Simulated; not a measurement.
# Ni5H5Cl2, r2SCAN: a self-consistent calculation at fixed positions

Program: an electronic-structure code (development build), plane waves with its own PAW datasets. The cell is a crystal's, with a point defect. It was generated, and needn't be a real material.

## Input

Lengths are in Å, energies in eV and positions fractional. Keys for the starting density, mixing and convergence are left out.

```yaml
crystal:
  lattice:
    - [-0.000667, 3.3194, -0.058705]
    - [3.514982, -0.000667, 0.062239]
    - [1.560275, 1.845067, -10.867511]
  atoms:
    - { symbol: Ni, position: [0.905737, 0.917292, 0.152245] }
    - { symbol: H, position: [0.064555, 0.076284, 0.84875] }
    - { symbol: H, position: [0.004719, 0.020243, 0.999929] }
    - { symbol: Ni, position: [0.414857, 0.915681, 0.177461] }
    - { symbol: H, position: [0.910167, 0.406198, 0.175148] }
    - { symbol: H, position: [0.581637, 0.089001, 0.82345] }
    - { symbol: H, position: [0.096402, 0.603818, 0.820984] }
    - { symbol: Cl, position: [0.795722, 0.801959, 0.406989] }
    - { symbol: Cl, position: [0.20895, 0.21051, 0.590622] }
    - { symbol: Ni, position: [0.490291, 0.496391, 0.997924] }
    - { symbol: Ni, position: [0.33963, 0.338059, 0.316821] }
    - { symbol: Ni, position: [0.657109, 0.661001, 0.693583] }
kpoints:
  mp_grid: { grid: [6, 5, 2], shift: [0.0, 0.5, 0.0] }
magnetization:
  spin_polarized: false
scf:
  occupations: { method: cold, width: 0.0941 }
  lower_state_search: "off"
hamiltonian:
  pseudopotentials: { kind: paw }
  xc: r2scan
basis:
  ecutwfc: 500
```

## Result

- Free energy: -31458.3087 eV per cell, -2621.5257 eV per atom (its zero depends on the PAW datasets)
- Energy extrapolated to zero smearing: -31458.3097 eV per cell
- Valence electrons: 109
- k-points at the start of the run: 32
- Spin: not polarised

Electrons near each atom are the smooth valence density's integral over a sphere (radii in Å: Ni 1.38, H 0.66, Cl 1.28). The spheres may overlap, only waves up to 11 Å⁻¹ are summed, and the values aren't ionic charges.

| Atom | Electrons |
|---|---|
| Ni 1 | 21.64 |
| H 2 | 0.45 |
| H 3 | 0.58 |
| Ni 4 | 21.64 |
| H 5 | 0.61 |
| H 6 | 0.50 |
| H 7 | 0.50 |
| Cl 8 | 6.23 |
| Cl 9 | 6.20 |
| Ni 10 | 17.06 |
| Ni 11 | 17.39 |
| Ni 12 | 16.99 |

Long-wave Fourier components of the smooth valence density, as its integral over the cell times exp(-iG·r), in electrons:

| h k l | d, Å | Re | Im |
|---|---|---|---|
| 0 0 1 | 10.859 | 13.8 | -27.9 |
| 0 0 2 | 5.430 | -18.8 | -24.9 |
| 0 0 3 | 3.620 | 12.2 | -3.02 |
| 0 1 0 | 3.488 | -1.54 | 13.2 |
| 0 1 1 | 3.449 | -3.20 | -13.5 |
| 1 0 1 | 3.297 | -24.8 | 2.03 |
| 1 0 0 | 3.263 | -26.0 | -0.45 |
| 0 1 -1 | 3.206 | 8.94 | 27.6 |
| 0 1 2 | 3.117 | 8.72 | -28.4 |
| 1 0 2 | 3.057 | 13.2 | -2.30 |
| 1 0 -1 | 2.977 | 9.83 | 0.58 |
| 0 1 -2 | 2.781 | -33.7 | 12.0 |
| 0 0 4 | 2.715 | -3.87 | 20.1 |
| 0 1 3 | 2.685 | -31.1 | -13.3 |

This state isn't known to be the ground state.
